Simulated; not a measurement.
# Hg2Cs4Se4, a composed functional: a self-consistent calculation at fixed positions

Program: an electronic-structure code (development build), plane waves with its own PAW datasets. The cell is strained, with displaced atoms. It was generated, and needn't be a real material.

## Input

Lengths are in Å, energies in eV and positions fractional. Keys for the starting density, mixing and convergence are left out.

```yaml
crystal:
  lattice:
    - [8.071688, -0.015561, 0.034689]
    - [-0.019639, 10.197123, -0.04359]
    - [0.019967, -0.01988, 4.655728]
  atoms:
    - { symbol: Hg, position: [0.496544, 0.506409, 0.997408] }
    - { symbol: Hg, position: [0.998458, 0.002701, 0.979339] }
    - { symbol: Cs, position: [0.391159, 0.839599, 0.497267] }
    - { symbol: Cs, position: [0.601193, 0.162744, 0.510772] }
    - { symbol: Cs, position: [0.893549, 0.663999, 0.520086] }
    - { symbol: Cs, position: [0.112376, 0.332389, 0.500891] }
    - { symbol: Se, position: [0.227545, 0.593833, 0.994412] }
    - { symbol: Se, position: [0.766908, 0.403613, 0.993953] }
    - { symbol: Se, position: [0.725847, 0.903895, 0.995516] }
    - { symbol: Se, position: [0.27055, 0.097504, 0.013257] }
kpoints:
  mp_grid: { grid: [3, 2, 4], shift: [0.5, 0.5, 0.0] }
magnetization:
  spin_polarized: false
scf:
  occupations: { method: gaussian, width: 0.0546 }
  lower_state_search: "off"
hamiltonian:
  pseudopotentials: { kind: paw }
  xc: { exchange: { rpw86: 0.21, b88: 0.79 }, correlation: lyp }
basis:
  ecutwfc: 420
```

## Result

- Free energy: -72430.5811 eV per cell, -7243.0581 eV per atom (its zero depends on the PAW datasets)
- Energy extrapolated to zero smearing: -72430.5811 eV per cell
- Valence electrons: 140
- k-points at the start of the run: 12
- Spin: not polarised

Electrons near each atom are the smooth valence density's integral over a sphere (radii in Å: Hg 1.40, Cs 1.40, Se 1.40). The spheres may overlap, only waves up to 11 Å⁻¹ are summed, and the values aren't ionic charges.

| Atom | Electrons |
|---|---|
| Hg 1 | 18.72 |
| Hg 2 | 18.69 |
| Cs 3 | 6.70 |
| Cs 4 | 6.70 |
| Cs 5 | 6.70 |
| Cs 6 | 6.70 |
| Se 7 | 15.12 |
| Se 8 | 15.06 |
| Se 9 | 15.07 |
| Se 10 | 15.09 |

Long-wave Fourier components of the smooth valence density, as its integral over the cell times exp(-iG·r), in electrons:

| h k l | d, Å | Re | Im |
|---|---|---|---|
| 0 1 0 | 10.197 | 0.18 | -0.03 |
| 1 0 0 | 8.071 | -0.76 | -0.69 |
| 1 -1 0 | 6.340 | 18.6 | 1.12 |
| 1 1 0 | 6.317 | 17.5 | -0.14 |
| 0 2 0 | 5.098 | 42.3 | -1.87 |
| 0 0 1 | 4.655 | 64.5 | 3.59 |
| 1 -2 0 | 4.318 | 37.6 | -0.10 |
| 1 2 0 | 4.303 | -38.2 | -0.20 |
| 0 1 -1 | 4.249 | 0.39 | 0.06 |
| 0 1 1 | 4.221 | -1.47 | 0.41 |
| 1 0 1 | 4.048 | -2.42 | 2.39 |
| 2 0 0 | 4.036 | -15.6 | -0.45 |
| 1 0 -1 | 4.018 | 1.69 | -1.97 |
| 1 -1 1 | 3.774 | 30.0 | 2.67 |

This state isn't known to be the ground state.
